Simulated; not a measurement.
# Fe2Ti2O6, PBE +U: a self-consistent calculation at fixed positions

Program: an electronic-structure code (development build), plane waves with its own PAW datasets. The cell matches entry 9000910 of the Crystallography Open Database, at 0.999 times its volume per atom.

## Input

Lengths are in Å, energies in eV and positions fractional. Keys for the starting density, mixing and convergence are left out.

```yaml
crystal:
  lattice:
    - [2.57006158, 1.48382914, 4.74067684]
    - [-2.57006158, 1.48382914, 4.74067684]
    - [0.0, -2.96764829, 4.74067684]
  atoms:
    - { symbol: Fe, position: [0.35732, 0.35732, 0.35732], spin: 4.0 }
    - { symbol: Fe, position: [0.64268, 0.64268, 0.64268], spin: -4.0 }
    - { symbol: Ti, position: [0.14748, 0.14748, 0.14748], spin: 1.0 }
    - { symbol: Ti, position: [0.85252, 0.85252, 0.85252], spin: -1.0 }
    - { symbol: O, position: [0.56342, 0.95099, 0.21984] }
    - { symbol: O, position: [0.21984, 0.56342, 0.95099] }
    - { symbol: O, position: [0.95099, 0.21984, 0.56342] }
    - { symbol: O, position: [0.43658, 0.04901, 0.78016] }
    - { symbol: O, position: [0.78016, 0.43658, 0.04901] }
    - { symbol: O, position: [0.04901, 0.78016, 0.43658] }
kpoints:
  mp_grid: { grid: [4, 4, 4], shift: [0.5, 0.5, 0.5] }
magnetization:
  spin_polarized: true
scf:
  occupations: { method: fermi_dirac }
hamiltonian:
  pseudopotentials: { kind: paw }
  xc: pbe
  hubbard:
    projectors: all-electron-ortho-atomic
    sites:
      - { species: Fe, l: d, u_eff: 5.27 }
      - { species: Ti, l: d, u_eff: 5.48 }
basis:
  ecutwfc: 420
```

## Result

- Free energy: -17360.4425 eV per cell, -1736.0443 eV per atom (its zero depends on the PAW datasets)
- Energy extrapolated to zero smearing: -17360.4425 eV per cell
- Valence electrons: 92
- k-points at the start of the run: 32 (the crystal's symmetry wasn't imposed)
- Spin: collinear
- Total spin moment of the cell: about 0.0 μB

Electrons near each atom are the smooth valence density's integral over a sphere (radii in Å: Fe 1.40, Ti 1.40, O 0.95). The spheres may overlap, only waves up to 11 Å⁻¹ are summed, and the values aren't ionic charges. The spin moments are the program's own, from other spheres that don't overlap.

| Atom | Electrons | Spin moment, μB |
|---|---|---|
| Fe 1 | 15.28 | 3.44 |
| Fe 2 | 15.28 | -3.44 |
| Ti 3 | 11.80 | -0.01 |
| Ti 4 | 11.80 | 0.01 |
| O 5 | 5.77 | 0.00 |
| O 6 | 5.77 | 0.00 |
| O 7 | 5.77 | 0.00 |
| O 8 | 5.77 | 0.00 |
| O 9 | 5.77 | 0.00 |
| O 10 | 5.77 | 0.00 |

Long-wave Fourier components of the smooth valence density, as its integral over the cell times exp(-iG·r), in electrons:

| h k l | d, Å | Re | Im |
|---|---|---|---|
| 1 1 1 | 4.741 | 3.84 | 0.00 |
| 0 1 0 | 4.248 | -3.47 | 0.00 |
| 1 0 0 | 4.248 | -3.44 | 0.00 |
| 0 0 1 | 4.248 | -3.45 | 0.00 |
| 1 1 0 | 3.773 | -13.3 | 0.00 |
| 0 1 1 | 3.773 | -13.3 | 0.00 |
| 1 0 1 | 3.773 | -13.2 | 0.00 |
| 1 2 1 | 2.778 | -28.6 | 0.00 |
| 2 1 1 | 2.778 | -28.5 | 0.00 |
| 1 1 2 | 2.778 | -28.4 | 0.00 |
| 0 1 -1 | 2.570 | 21.4 | 0.00 |
| 1 0 -1 | 2.570 | 21.4 | 0.00 |
| 1 -1 0 | 2.570 | 21.3 | 0.00 |
| 2 2 1 | 2.397 | 2.41 | 0.00 |

This state isn't known to be the ground state.
